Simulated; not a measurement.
# Zr3Ir, PBE: a self-consistent calculation at fixed positions

Program: an electronic-structure code (development build), plane waves with its own PAW datasets. The cell is a known structure type with other elements put in, at an estimated volume. It was generated, and needn't be a real material.

## Input

Lengths are in Å, energies in eV and positions fractional. Keys for the starting density, mixing and convergence are left out.

```yaml
crystal:
  lattice:
    - [4.224119, 0.0, 0.0]
    - [0.0, 4.224119, 0.0]
    - [0.0, 0.0, 4.224119]
  atoms:
    - { symbol: Zr, position: [0.0, 0.5, 0.5] }
    - { symbol: Zr, position: [0.5, 0.0, 0.5] }
    - { symbol: Zr, position: [0.5, 0.5, 0.0] }
    - { symbol: Ir, position: [0.0, 0.0, 0.0] }
kpoints:
  mp_grid: { grid: [4, 4, 4], shift: [0.5, 0.5, 0.5] }
magnetization:
  spin_polarized: false
scf:
  occupations: { method: fermi_dirac, width: 0.0185 }
  lower_state_search: "off"
hamiltonian:
  pseudopotentials: { kind: paw }
  xc: pbe
basis:
  ecutwfc: 420
```

## Result

- Free energy: -24487.7135 eV per cell, -6121.9284 eV per atom (its zero depends on the PAW datasets)
- Energy extrapolated to zero smearing: -24487.7131 eV per cell
- Valence electrons: 53
- k-points at the start of the run: 4
- Spin: not polarised

Electrons near each atom are the smooth valence density's integral over a sphere (radii in Å: Zr 1.40, Ir 1.40). The spheres may overlap, only waves up to 11 Å⁻¹ are summed, and the values aren't ionic charges.

| Atom | Electrons |
|---|---|
| Zr 1 | 10.27 |
| Zr 2 | 10.27 |
| Zr 3 | 10.27 |
| Ir 4 | 16.00 |

Long-wave Fourier components of the smooth valence density, as the integral over the cell of the density times exp(-iG·r), in electrons:

| h k l | d, Å | Re | Im |
|---|---|---|---|
| 0 0 1 | 4.224 | 4.70 | 0.00 |
| 0 1 0 | 4.224 | 4.70 | 0.00 |
| 1 0 0 | 4.224 | 4.70 | 0.00 |
| 0 1 1 | 2.987 | 4.06 | 0.00 |
| 0 1 -1 | 2.987 | 4.06 | 0.00 |
| 1 0 1 | 2.987 | 4.06 | 0.00 |
| 1 0 -1 | 2.987 | 4.06 | 0.00 |
| 1 1 0 | 2.987 | 4.06 | 0.00 |
| 1 -1 0 | 2.987 | 4.06 | 0.00 |
| 1 1 1 | 2.439 | 21.2 | 0.00 |
| 1 1 -1 | 2.439 | 21.2 | 0.00 |
| 1 -1 1 | 2.439 | 21.2 | 0.00 |
| 1 -1 -1 | 2.439 | 21.2 | 0.00 |
| 0 0 2 | 2.112 | 16.6 | 0.00 |

This state isn't known to be the ground state.
